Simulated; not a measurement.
# B6Cd2Ge2, PBE: a self-consistent calculation at fixed positions

Program: an electronic-structure code (development build), plane waves with its own PAW datasets. The cell is a known structure type with other elements put in, at an estimated volume. It was generated, and needn't be a real material.

## Input

Lengths are in Å, energies in eV and positions fractional. Keys for the starting density, mixing and convergence are left out.

```yaml
crystal:
  lattice:
    - [2.487792, 4.308982, 0.0]
    - [-2.487792, 4.308982, 0.0]
    - [0.0, -2.872651, 4.857049]
  atoms:
    - { symbol: B, position: [0.5621, 0.9638, 0.7149] }
    - { symbol: B, position: [0.189, 0.5621, 0.7149] }
    - { symbol: B, position: [0.9638, 0.189, 0.7149] }
    - { symbol: B, position: [0.4379, 0.0362, 0.2851] }
    - { symbol: B, position: [0.811, 0.4379, 0.2851] }
    - { symbol: B, position: [0.0362, 0.811, 0.2851] }
    - { symbol: Cd, position: [0.36694, 0.36694, 0.10082] }
    - { symbol: Cd, position: [0.63306, 0.63306, 0.89918] }
    - { symbol: Ge, position: [0.15927, 0.15927, 0.47781] }
    - { symbol: Ge, position: [0.84073, 0.84073, 0.52219] }
kpoints:
  mp_grid: { grid: [4, 4, 4], shift: [0.0, 0.0, 0.0] }
magnetization:
  spin_polarized: false
scf:
  occupations: { method: fermi_dirac, width: 0.076 }
  lower_state_search: "off"
hamiltonian:
  pseudopotentials: { kind: paw }
  xc: pbe
basis:
  ecutwfc: 420
```

## Result

- Free energy: -26009.7695 eV per cell, -2600.9770 eV per atom (its zero depends on the PAW datasets)
- Energy extrapolated to zero smearing: -26009.7341 eV per cell
- Valence electrons: 86
- k-points at the start of the run: 14
- Spin: not polarised

Electrons near each atom are the smooth valence density's integral over a sphere (radii in Å: B 1.15, Cd 1.40, Ge 1.40). The spheres may overlap, only waves up to 11 Å⁻¹ are summed, and the values aren't ionic charges.

| Atom | Electrons |
|---|---|
| B 1 | 3.18 |
| B 2 | 3.18 |
| B 3 | 3.18 |
| B 4 | 3.18 |
| B 5 | 3.18 |
| B 6 | 3.18 |
| Cd 7 | 19.35 |
| Cd 8 | 19.35 |
| Ge 9 | 15.03 |
| Ge 10 | 15.03 |

Long-wave Fourier components of the smooth valence density, as its integral over the cell times exp(-iG·r), in electrons:

| h k l | d, Å | Re | Im |
|---|---|---|---|
| 0 0 1 | 4.857 | 0.76 | 0.00 |
| 1 1 -1 | 4.132 | -7.50 | 0.00 |
| 0 1 0 | 4.132 | -7.50 | 0.00 |
| 1 0 0 | 4.132 | -7.50 | 0.00 |
| 1 1 0 | 3.709 | -13.5 | 0.00 |
| 0 1 -1 | 3.709 | -13.5 | 0.00 |
| 1 0 -1 | 3.709 | -13.5 | 0.00 |
| 0 1 1 | 2.782 | -36.5 | 0.00 |
| 1 0 1 | 2.782 | -36.5 | 0.00 |
| 1 1 -2 | 2.782 | -36.5 | 0.00 |
| 1 2 -1 | 2.488 | 37.8 | 0.00 |
| 2 1 -1 | 2.488 | 37.8 | 0.00 |
| 1 -1 0 | 2.488 | 37.8 | 0.00 |
| 0 0 2 | 2.429 | 18.1 | 0.00 |

This state isn't known to be the ground state.
